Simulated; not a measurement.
# Cr2O4, PBE: a self-consistent calculation at fixed positions

Program: an electronic-structure code (development build), plane waves with its own PAW datasets. The cell is a known structure type with other elements put in, at an estimated volume. It was generated, and needn't be a real material.

## Input

Lengths are in Å, energies in eV and positions fractional. Keys for the starting density, mixing and convergence are left out.

```yaml
crystal:
  lattice:
    - [4.37768584, 0.0, 0.0]
    - [0.0, 4.37768584, 0.0]
    - [0.0, 0.0, 2.87767913]
  atoms:
    - { symbol: Cr, position: [0.0, 0.0, 0.0], spin: 2.0 }
    - { symbol: Cr, position: [0.5, 0.5, 0.5], spin: 2.0 }
    - { symbol: O, position: [0.304, 0.304, 0.0] }
    - { symbol: O, position: [0.696, 0.696, 0.0] }
    - { symbol: O, position: [0.804, 0.196, 0.5] }
    - { symbol: O, position: [0.196, 0.804, 0.5] }
kpoints:
  mp_grid: { grid: [4, 4, 6], shift: [0.5, 0.5, 0.0] }
magnetization:
  spin_polarized: true
scf:
  occupations: { method: gaussian, width: 0.0299 }
hamiltonian:
  pseudopotentials: { kind: paw }
  xc: pbe
basis:
  ecutwfc: 420
```

## Result

- Free energy: -9026.6983 eV per cell, -1504.4497 eV per atom (its zero depends on the PAW datasets)
- Energy extrapolated to zero smearing: -9026.6978 eV per cell
- Valence electrons: 52
- k-points at the start of the run: 12
- Spin: collinear
- Total spin moment of the cell: about 4.0 μB

Electrons near each atom are the smooth valence density's integral over a sphere (radii in Å: Cr 1.40, O 0.95). The spheres may overlap, only waves up to 11 Å⁻¹ are summed, and the values aren't ionic charges. The spin moments are the program's own, from other spheres that don't overlap.

| Atom | Electrons | Spin moment, μB |
|---|---|---|
| Cr 1 | 14.96 | 1.71 |
| Cr 2 | 14.96 | 1.71 |
| O 3 | 5.77 | -0.05 |
| O 4 | 5.77 | -0.05 |
| O 5 | 5.77 | -0.05 |
| O 6 | 5.77 | -0.05 |

Long-wave Fourier components of the smooth valence density, as its integral over the cell times exp(-iG·r), in electrons:

| h k l | d, Å | Re | Im |
|---|---|---|---|
| 1 1 0 | 3.095 | 20.8 | 0.00 |
| 1 -1 0 | 3.095 | 20.8 | 0.00 |
| 0 1 1 | 2.405 | 10.7 | 0.00 |
| 0 1 -1 | 2.405 | 10.7 | 0.00 |
| 1 0 1 | 2.405 | 10.7 | 0.00 |
| 1 0 -1 | 2.405 | 10.7 | 0.00 |
| 0 2 0 | 2.189 | 3.93 | 0.00 |
| 2 0 0 | 2.189 | 3.93 | 0.00 |
| 1 1 1 | 2.108 | -11.5 | 0.00 |
| 1 1 -1 | 2.108 | -11.5 | 0.00 |
| 1 -1 1 | 2.108 | 11.5 | 0.00 |
| 1 -1 -1 | 2.108 | 11.5 | 0.00 |
| 1 2 0 | 1.958 | 7.01 | 0.00 |
| 1 -2 0 | 1.958 | -7.01 | 0.00 |

This state isn't known to be the ground state.
